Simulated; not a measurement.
# F5NaBiCs2, PBE with spin-orbit coupling: a self-consistent calculation at fixed positions

Program: an electronic-structure code (development build), plane waves with its own PAW datasets. The cell is a crystal's, with a point defect. It was generated, and needn't be a real material.

## Input

Lengths are in Å, energies in eV and positions fractional. Keys for the starting density, mixing and convergence are left out.

```yaml
crystal:
  lattice:
    - [0.031487, 4.510443, 4.471534]
    - [4.503839, 0.047641, 4.45538]
    - [4.517922, 4.508372, 0.033557]
  atoms:
    - { symbol: F, position: [0.215474, 0.777662, 0.250179] }
    - { symbol: F, position: [0.24739, 0.747222, 0.763479] }
    - { symbol: F, position: [0.781926, 0.256979, 0.716707] }
    - { symbol: F, position: [0.237817, 0.244535, 0.778757] }
    - { symbol: F, position: [0.757957, 0.706721, 0.242257] }
    - { symbol: Na, position: [0.482599, 0.513532, 0.477749] }
    - { symbol: Bi, position: [0.011685, 0.986001, 0.993499] }
    - { symbol: Cs, position: [0.222685, 0.255551, 0.259791] }
    - { symbol: Cs, position: [0.747768, 0.756722, 0.764978] }
kpoints:
  mp_grid: { grid: [4, 4, 4], shift: [0.0, 0.5, 0.0] }
magnetization:
  noncollinear: true
  spin_orbit: true
scf:
  occupations: { method: fermi_dirac }
hamiltonian:
  pseudopotentials: { kind: paw_fr }
  xc: pbe
total_charge: -1
basis:
  ecutwfc: 420
```

## Result

- Free energy: -29314.2997 eV per cell, -3257.1444 eV per atom (its zero depends on the PAW datasets)
- Energy extrapolated to zero smearing: -29314.2865 eV per cell
- Valence electrons: 78
- k-points at the start of the run: 32
- Spin: spinor wavefunctions, with every site's spin moment under 0.01 μB

Electrons near each atom are the smooth valence density's integral over a sphere (radii in Å: F 0.96, Na 1.40, Bi 1.40, Cs 1.40). The spheres may overlap, only waves up to 11 Å⁻¹ are summed, and the values aren't ionic charges.

| Atom | Electrons |
|---|---|
| F 1 | 6.76 |
| F 2 | 6.75 |
| F 3 | 6.71 |
| F 4 | 6.73 |
| F 5 | 6.72 |
| Na 6 | 8.51 |
| Bi 7 | 13.10 |
| Cs 8 | 6.76 |
| Cs 9 | 6.75 |

Long-wave Fourier components of the smooth valence density, as its integral over the cell times exp(-iG·r), in electrons:

| h k l | d, Å | Re | Im |
|---|---|---|---|
| 1 1 1 | 5.211 | 1.42 | 5.70 |
| 1 0 0 | 5.163 | 8.38 | -7.88 |
| 0 0 1 | 5.159 | 4.75 | 5.51 |
| 0 1 0 | 5.138 | 3.02 | 7.72 |
| 0 1 1 | 4.495 | 26.2 | 4.38 |
| 1 0 1 | 4.485 | 14.4 | -1.14 |
| 1 1 0 | 4.446 | 14.5 | -3.36 |
| 1 1 2 | 3.191 | 15.5 | 2.00 |
| 2 1 1 | 3.175 | 5.03 | 0.62 |
| 1 2 1 | 3.167 | 16.7 | -2.55 |
| 1 -1 0 | 3.159 | 15.8 | -1.90 |
| 1 0 -1 | 3.155 | 15.4 | -2.46 |
| 0 1 -1 | 3.140 | 5.11 | -0.35 |
| 1 2 2 | 2.720 | -4.86 | -6.03 |

This state isn't known to be the ground state.
